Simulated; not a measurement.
# Pt2Os4, r2SCAN: a self-consistent calculation at fixed positions

Program: an electronic-structure code (development build), plane waves with its own PAW datasets. The cell is a known structure type with other elements put in, at an estimated volume. It was generated, and needn't be a real material.

## Input

Lengths are in Å, energies in eV and positions fractional. Keys for the starting density, mixing and convergence are left out.

```yaml
crystal:
  lattice:
    - [0.0, 3.398238, 3.398238]
    - [3.398238, 0.0, 3.398238]
    - [3.398238, 3.398238, 0.0]
  atoms:
    - { symbol: Pt, position: [0.0, 0.0, 0.0] }
    - { symbol: Pt, position: [0.25, 0.25, 0.25] }
    - { symbol: Os, position: [0.625, 0.625, 0.625] }
    - { symbol: Os, position: [0.125, 0.625, 0.625] }
    - { symbol: Os, position: [0.625, 0.625, 0.125] }
    - { symbol: Os, position: [0.625, 0.125, 0.625] }
kpoints:
  mp_grid: { grid: [5, 5, 5], shift: [0.0, 0.0, 0.0] }
magnetization:
  spin_polarized: false
scf:
  occupations: { method: fermi_dirac }
  lower_state_search: "off"
hamiltonian:
  pseudopotentials: { kind: paw }
  xc: r2scan
basis:
  ecutwfc: 500
```

## Result

- Free energy: -70655.7652 eV per cell, -11775.9609 eV per atom (its zero depends on the PAW datasets)
- Energy extrapolated to zero smearing: -70655.6604 eV per cell
- Valence electrons: 100
- k-points at the start of the run: 10
- Spin: not polarised

Electrons near each atom are the smooth valence density's integral over a sphere (radii in Å: Pt 1.40, Os 1.40). The spheres may overlap, only waves up to 11 Å⁻¹ are summed, and the values aren't ionic charges.

| Atom | Electrons |
|---|---|
| Pt 1 | 17.27 |
| Pt 2 | 17.27 |
| Os 3 | 15.96 |
| Os 4 | 15.96 |
| Os 5 | 15.96 |
| Os 6 | 15.96 |

Long-wave Fourier components of the smooth valence density, as its integral over the cell times exp(-iG·r), in electrons:

| h k l | d, Å | Re | Im |
|---|---|---|---|
| 0 0 1 | 3.924 | -2.78 | 2.78 |
| 0 1 0 | 3.924 | -2.78 | 2.78 |
| 1 0 0 | 3.924 | -2.78 | 2.78 |
| 1 1 1 | 3.924 | -2.78 | -2.78 |
| 0 1 -1 | 2.403 | 17.0 | 0.00 |
| 1 0 -1 | 2.403 | 17.0 | 0.00 |
| 1 1 2 | 2.403 | 17.0 | 0.00 |
| 1 2 1 | 2.403 | 17.0 | 0.00 |
| 1 -1 0 | 2.403 | 17.0 | 0.00 |
| 2 1 1 | 2.403 | 17.0 | 0.00 |
| 1 1 -1 | 2.049 | 14.2 | -14.2 |
| 1 2 0 | 2.049 | 14.2 | 14.2 |
| 2 1 0 | 2.049 | 14.2 | 14.2 |
| 2 2 1 | 2.049 | 14.2 | -14.2 |

This state isn't known to be the ground state.
